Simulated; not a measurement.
# Ir2Ca2S2O2, PBE +U: a self-consistent calculation at fixed positions

Program: an electronic-structure code (development build), plane waves with its own PAW datasets. The cell is a known structure type with other elements put in, at an estimated volume. It was generated, and needn't be a real material.

## Input

Lengths are in Å, energies in eV and positions fractional. Keys for the starting density, mixing and convergence are left out.

```yaml
crystal:
  lattice:
    - [1.878054, 3.252884, 0.0]
    - [-1.878054, 3.252884, 0.0]
    - [0.0, 0.0, 11.361729]
  atoms:
    - { symbol: Ir, position: [0.0, 0.0, 0.44016] }
    - { symbol: Ir, position: [0.0, 0.0, 0.94016] }
    - { symbol: Ca, position: [0.33333, 0.33334, 0.70707] }
    - { symbol: Ca, position: [0.66667, 0.66666, 0.20707] }
    - { symbol: S, position: [0.66667, 0.66666, 0.52821] }
    - { symbol: S, position: [0.33333, 0.33334, 0.02821] }
    - { symbol: O, position: [0.0, 0.0, 0.2756] }
    - { symbol: O, position: [0.0, 0.0, 0.7756] }
kpoints:
  mp_grid: { grid: [6, 6, 2], shift: [0.0, 0.0, 0.5] }
magnetization:
  spin_polarized: true
  magnetic_field: -304.99
scf:
  occupations: { method: cold, width: 0.2973 }
hamiltonian:
  pseudopotentials: { kind: paw }
  xc: pbe
  hubbard:
    projectors: all-electron-ortho-atomic
    sites: [{ species: Ir, l: d, u_eff: 1.22 }]
basis:
  ecutwfc: 420
```

## Result

- Free energy: -30445.4107 eV per cell, -3805.6763 eV per atom (its zero depends on the PAW datasets)
- Energy extrapolated to zero smearing: -30445.4163 eV per cell
- Valence electrons: 78
- k-points at the start of the run: 7
- Spin: collinear
- Total spin moment of the cell: about -0.1 μB

Electrons near each atom are the smooth valence density's integral over a sphere (radii in Å: Ir 1.40, Ca 1.40, S 1.32, O 0.95). The spheres may overlap, only waves up to 11 Å⁻¹ are summed, and the values aren't ionic charges. The spin moments are the program's own, from other spheres that don't overlap.

| Atom | Electrons | Spin moment, μB |
|---|---|---|
| Ir 1 | 16.22 | -0.02 |
| Ir 2 | 16.22 | -0.02 |
| Ca 3 | 8.57 | 0.00 |
| Ca 4 | 8.57 | 0.00 |
| S 5 | 5.53 | -0.01 |
| S 6 | 5.53 | -0.01 |
| O 7 | 5.76 | 0.00 |
| O 8 | 5.76 | 0.00 |

Long-wave Fourier components of the smooth valence density, as its integral over the cell times exp(-iG·r), in electrons:

| h k l | d, Å | Re | Im |
|---|---|---|---|
| 0 0 2 | 5.681 | 5.52 | 11.5 |
| 0 1 0 | 3.253 | 21.9 | 0.00 |
| 1 1 0 | 3.253 | 21.9 | 0.00 |
| 1 0 0 | 3.253 | 21.9 | 0.00 |
| 0 1 1 | 3.127 | 8.85 | -2.01 |
| 0 1 -1 | 3.127 | -8.85 | -2.01 |
| 1 1 1 | 3.127 | -8.85 | 2.01 |
| 1 1 -1 | 3.127 | 8.85 | 2.01 |
| 1 0 1 | 3.127 | 8.85 | -2.01 |
| 1 0 -1 | 3.127 | -8.85 | -2.01 |
| 0 0 4 | 2.840 | 17.0 | 20.2 |
| 0 1 2 | 2.823 | 7.86 | 18.8 |
| 0 1 -2 | 2.823 | 7.86 | -18.8 |
| 1 0 2 | 2.823 | 7.86 | 18.8 |

This state isn't known to be the ground state.
